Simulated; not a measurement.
# I4Be2Cd, PBE: a self-consistent calculation at fixed positions

Program: an electronic-structure code (development build), plane waves with its own PAW datasets. The cell is a crystal's, with a point defect. It was generated, and needn't be a real material.

## Input

Lengths are in Å, energies in eV and positions fractional. Keys for the starting density, mixing and convergence are left out.

```yaml
crystal:
  lattice:
    - [0.028901, 0.0952, 6.375841]
    - [6.084909, -0.101243, 0.028853]
    - [2.932929, 5.828354, -3.084241]
  atoms:
    - { symbol: I, position: [0.114311, 0.127015, 0.254442] }
    - { symbol: I, position: [0.858285, 0.892296, 0.763948] }
    - { symbol: I, position: [0.40495, 0.316086, 0.759843] }
    - { symbol: I, position: [0.645246, 0.643042, 0.248947] }
    - { symbol: Be, position: [0.256018, 0.002571, 0.014119] }
    - { symbol: Be, position: [0.746874, 0.016772, 0.997373] }
    - { symbol: Cd, position: [0.851312, 0.355005, 0.751253] }
kpoints:
  mp_grid: { grid: [3, 4, 3], shift: [0.0, 0.5, 0.0] }
magnetization:
  spin_polarized: false
scf:
  occupations: { method: fermi_dirac }
  lower_state_search: "off"
hamiltonian:
  pseudopotentials: { kind: paw }
  xc: pbe
basis:
  ecutwfc: 420
```

## Result

- Free energy: -38491.4305 eV per cell, -5498.7758 eV per atom (its zero depends on the PAW datasets)
- Energy extrapolated to zero smearing: -38491.4156 eV per cell
- Valence electrons: 92
- k-points at the start of the run: 18
- Spin: not polarised

Electrons near each atom are the smooth valence density's integral over a sphere (radii in Å: I 1.40, Be 1.31, Cd 1.40). The spheres may overlap, only waves up to 11 Å⁻¹ are summed, and the values aren't ionic charges.

| Atom | Electrons |
|---|---|
| I 1 | 15.10 |
| I 2 | 15.14 |
| I 3 | 15.15 |
| I 4 | 15.09 |
| Be 5 | 1.45 |
| Be 6 | 1.89 |
| Cd 7 | 18.91 |

Long-wave Fourier components of the smooth valence density, as its integral over the cell times exp(-iG·r), in electrons:

| h k l | d, Å | Re | Im |
|---|---|---|---|
| 0 0 1 | 5.922 | 4.79 | 17.7 |
| 1 0 0 | 5.685 | 9.62 | 19.2 |
| 1 0 -1 | 5.543 | 15.1 | -4.62 |
| 0 1 0 | 5.484 | -1.75 | -17.1 |
| 0 1 1 | 5.340 | 21.4 | -6.48 |
| 1 1 0 | 4.422 | -0.25 | -15.6 |
| 1 -1 -1 | 4.378 | -3.98 | 18.5 |
| 1 -1 0 | 3.598 | 29.3 | -3.21 |
| 1 1 -1 | 3.548 | 31.0 | -2.22 |
| 1 1 1 | 3.538 | -31.1 | 6.01 |
| 1 -1 -2 | 3.448 | -28.3 | -0.14 |
| 1 0 1 | 3.403 | -12.9 | 5.68 |
| 0 1 -1 | 3.362 | -14.2 | 5.52 |
| 1 0 -2 | 3.312 | -7.36 | -16.0 |

This state isn't known to be the ground state.
